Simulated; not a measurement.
# F2Ir2Y2Se2, PBEsol with spin-orbit coupling: a self-consistent calculation at fixed positions

Program: an electronic-structure code (development build), plane waves with its own PAW datasets. The cell is a known structure type with other elements put in, at an estimated volume. It was generated, and needn't be a real material.

## Input

Lengths are in Å, energies in eV and positions fractional. Keys for the starting density, mixing and convergence are left out.

```yaml
crystal:
  lattice:
    - [3.989137, 0.0, 0.0]
    - [0.0, 3.989137, 0.0]
    - [0.0, 0.0, 8.66343]
  atoms:
    - { symbol: F, position: [0.75, 0.25, 0.0] }
    - { symbol: F, position: [0.25, 0.75, 0.0] }
    - { symbol: Ir, position: [0.75, 0.25, 0.5], spin: 1, spin_axis: [0.0, 0.0, 1.0] }
    - { symbol: Ir, position: [0.25, 0.75, 0.5], spin: 1, spin_axis: [0.0, 0.0, 1.0] }
    - { symbol: "Y", position: [0.25, 0.25, 0.16395] }
    - { symbol: "Y", position: [0.75, 0.75, 0.83605] }
    - { symbol: Se, position: [0.25, 0.25, 0.67113] }
    - { symbol: Se, position: [0.75, 0.75, 0.32887] }
kpoints:
  mp_grid: { grid: [5, 5, 2], shift: [0.5, 0.5, 0.0] }
magnetization:
  noncollinear: true
  spin_orbit: true
scf:
  occupations: { method: fermi_dirac }
hamiltonian:
  pseudopotentials: { kind: paw_fr }
  xc: pbesol
basis:
  ecutwfc: 420
```

## Result

- Free energy: -43708.3947 eV per cell, -5463.5493 eV per atom (its zero depends on the PAW datasets)
- Energy extrapolated to zero smearing: -43708.3257 eV per cell
- Valence electrons: 102
- k-points at the start of the run: 12
- Spin: spinor wavefunctions, with every site's spin moment under 0.01 μB

Electrons near each atom are the smooth valence density's integral over a sphere (radii in Å: F 0.96, Ir 1.40, Y 1.40, Se 1.40). The spheres may overlap, only waves up to 11 Å⁻¹ are summed, and the values aren't ionic charges.

| Atom | Electrons |
|---|---|
| F 1 | 6.71 |
| F 2 | 6.71 |
| Ir 3 | 16.19 |
| Ir 4 | 16.19 |
| Y 5 | 8.79 |
| Y 6 | 8.79 |
| Se 7 | 15.42 |
| Se 8 | 15.42 |

Long-wave Fourier components of the smooth valence density, as its integral over the cell times exp(-iG·r), in electrons:

| h k l | d, Å | Re | Im |
|---|---|---|---|
| 0 0 1 | 8.663 | -22.6 | 0.00 |
| 0 0 2 | 4.332 | 17.0 | 0.00 |
| 0 1 1 | 3.623 | 10.4 | 0.00 |
| 0 1 -1 | 3.623 | -10.4 | 0.00 |
| 1 0 1 | 3.623 | 10.4 | 0.00 |
| 1 0 -1 | 3.623 | -10.4 | 0.00 |
| 0 1 2 | 2.934 | -26.6 | 0.00 |
| 0 1 -2 | 2.934 | 26.6 | 0.00 |
| 1 0 2 | 2.934 | -26.6 | 0.00 |
| 1 0 -2 | 2.934 | 26.6 | 0.00 |
| 0 0 3 | 2.888 | 2.60 | 0.00 |
| 1 1 0 | 2.821 | -1.22 | 0.00 |
| 1 -1 0 | 2.821 | 1.22 | 0.00 |
| 1 1 1 | 2.682 | -2.61 | 0.00 |

This state isn't known to be the ground state.
